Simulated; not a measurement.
# Mg2Ca3Si2, PBE: a self-consistent calculation at fixed positions

Program: an electronic-structure code (development build), plane waves with its own PAW datasets. The cell is a known structure type with other elements put in, then strained and with its atoms displaced. It was generated, and needn't be a real material.

## Input

Lengths are in Å, energies in eV and positions fractional. Keys for the starting density, mixing and convergence are left out.

```yaml
crystal:
  lattice:
    - [0.019908, 0.038851, 4.525787]
    - [3.966867, 0.000992, 0.017403]
    - [1.975742, 9.030637, -2.176763]
  atoms:
    - { symbol: Mg, position: [0.388325, 0.036179, 0.872494] }
    - { symbol: Mg, position: [0.588827, 0.06075, 0.120398] }
    - { symbol: Ca, position: [0.150056, 0.785796, 0.365782] }
    - { symbol: Ca, position: [0.78548, 0.224837, 0.612695] }
    - { symbol: Ca, position: [0.04176, 0.521538, 0.994431] }
    - { symbol: Si, position: [0.329474, 0.6442, 0.723653] }
    - { symbol: Si, position: [0.678549, 0.378946, 0.309158] }
kpoints:
  mp_grid: { grid: [4, 5, 2], shift: [0.5, 0.5, 0.0] }
magnetization:
  spin_polarized: false
scf:
  occupations: { method: fermi_dirac }
  lower_state_search: "off"
hamiltonian:
  pseudopotentials: { kind: paw }
  xc: pbe
basis:
  ecutwfc: 420
```

## Result

- Free energy: -10569.2164 eV per cell, -1509.8881 eV per atom (its zero depends on the PAW datasets)
- Energy extrapolated to zero smearing: -10569.1625 eV per cell
- Valence electrons: 58
- k-points at the start of the run: 20
- Spin: not polarised

Electrons near each atom are the smooth valence density's integral over a sphere (radii in Å: Mg 1.40, Ca 1.40, Si 1.40). The spheres may overlap, only waves up to 11 Å⁻¹ are summed, and the values aren't ionic charges.

| Atom | Electrons |
|---|---|
| Mg 1 | 9.43 |
| Mg 2 | 9.26 |
| Ca 3 | 8.50 |
| Ca 4 | 8.48 |
| Ca 5 | 8.51 |
| Si 6 | 3.33 |
| Si 7 | 3.33 |

Long-wave Fourier components of the smooth valence density, as its integral over the cell times exp(-iG·r), in electrons:

| h k l | d, Å | Re | Im |
|---|---|---|---|
| 0 0 1 | 9.049 | 7.74 | -0.07 |
| 0 0 2 | 4.524 | 3.69 | 1.50 |
| 1 0 0 | 4.408 | -2.54 | -1.62 |
| 1 0 -1 | 4.372 | -7.91 | -2.57 |
| 0 1 1 | 3.875 | 8.58 | -1.57 |
| 0 1 0 | 3.874 | 8.26 | -3.73 |
| 1 0 1 | 3.650 | -4.30 | -5.47 |
| 1 0 -2 | 3.591 | -11.8 | -2.61 |
| 0 1 2 | 3.315 | -16.0 | -1.38 |
| 0 1 -1 | 3.314 | -2.42 | -1.50 |
| 0 0 3 | 3.016 | 5.08 | 0.91 |
| 1 1 0 | 2.996 | -2.84 | 6.20 |
| 1 -1 -1 | 2.970 | -5.47 | -1.75 |
| 1 1 1 | 2.854 | -12.6 | 1.02 |

This state isn't known to be the ground state.
